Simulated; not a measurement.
# Li4Be2Si2O8, r2SCAN: a self-consistent calculation at fixed positions

Program: an electronic-structure code (development build), plane waves with its own PAW datasets. The cell is disordered. It was generated, and needn't be a real material.

## Input

Lengths are in Å, energies in eV and positions fractional. Keys for the starting density, mixing and convergence are left out.

```yaml
crystal:
  lattice:
    - [6.281004, -0.163443, 0.816819]
    - [-0.463585, 4.600587, -0.434879]
    - [-0.259739, -0.424179, 5.463928]
  atoms:
    - { symbol: Li, position: [0.272469, 0.258381, 0.193394] }
    - { symbol: Li, position: [0.128347, 0.824698, 0.432105] }
    - { symbol: Li, position: [0.656823, 0.367069, 0.76174] }
    - { symbol: Li, position: [0.885273, 0.987626, 0.152415] }
    - { symbol: Be, position: [0.656651, 0.774448, 0.493144] }
    - { symbol: Be, position: [0.146714, 0.038364, 0.832085] }
    - { symbol: Si, position: [0.621971, 0.298956, 0.31831] }
    - { symbol: Si, position: [0.094395, 0.362329, 0.594903] }
    - { symbol: O, position: [0.631624, 0.633389, 0.116287] }
    - { symbol: O, position: [0.436833, 0.039832, 0.546697] }
    - { symbol: O, position: [0.942496, 0.683184, 0.81393] }
    - { symbol: O, position: [0.093648, 0.47362, 0.968813] }
    - { symbol: O, position: [0.871709, 0.02968, 0.686341] }
    - { symbol: O, position: [0.925068, 0.470345, 0.23358] }
    - { symbol: O, position: [0.372858, 0.590036, 0.752858] }
    - { symbol: O, position: [0.317454, 0.698112, 0.097031] }
kpoints:
  mp_grid: { grid: [3, 4, 4], shift: [0.0, 0.0, 0.5] }
magnetization:
  spin_polarized: false
scf:
  occupations: { method: fermi_dirac, width: 0.0231 }
  lower_state_search: "off"
hamiltonian:
  pseudopotentials: { kind: paw }
  xc: r2scan
basis:
  ecutwfc: 500
```

## Result

- Free energy: -6816.0747 eV per cell, -426.0047 eV per atom (its zero depends on the PAW datasets)
- Energy extrapolated to zero smearing: -6816.0700 eV per cell
- Valence electrons: 72
- k-points at the start of the run: 24
- Spin: not polarised

Electrons near each atom are the smooth valence density's integral over a sphere (radii in Å: Li 1.40, Be 1.31, Si 1.40, O 0.95). The spheres may overlap, only waves up to 11 Å⁻¹ are summed, and the values aren't ionic charges.

| Atom | Electrons |
|---|---|
| Li 1 | 3.09 |
| Li 2 | 3.19 |
| Li 3 | 3.12 |
| Li 4 | 3.03 |
| Be 5 | 1.81 |
| Be 6 | 1.83 |
| Si 7 | 3.49 |
| Si 8 | 3.59 |
| O 9 | 5.51 |
| O 10 | 5.58 |
| O 11 | 5.57 |
| O 12 | 5.53 |
| O 13 | 5.63 |
| O 14 | 5.55 |
| O 15 | 5.45 |
| O 16 | 5.37 |

Long-wave Fourier components of the smooth valence density, as the integral over the cell of the density times exp(-iG·r), in electrons:

| h k l | d, Å | Re | Im |
|---|---|---|---|
| 1 0 0 | 6.264 | 5.59 | -1.72 |
| 0 0 1 | 5.401 | 5.54 | 3.27 |
| 0 1 0 | 4.545 | -11.1 | 7.71 |
| 1 0 1 | 4.223 | 5.74 | 0.96 |
| 1 0 -1 | 3.970 | 3.64 | -3.35 |
| 1 -1 0 | 3.919 | -4.69 | 3.75 |
| 0 1 -1 | 3.779 | -13.5 | 3.51 |
| 1 1 0 | 3.478 | -0.53 | 1.69 |
| 1 -1 1 | 3.470 | -0.92 | 8.46 |
| 0 1 1 | 3.238 | -15.0 | 10.6 |
| 2 0 0 | 3.132 | 5.00 | 9.35 |
| 1 1 -1 | 3.043 | 9.85 | -5.60 |
| 1 -1 -1 | 2.939 | 3.74 | 3.95 |
| 1 1 1 | 2.818 | -9.22 | 3.90 |

This state isn't known to be the ground state.
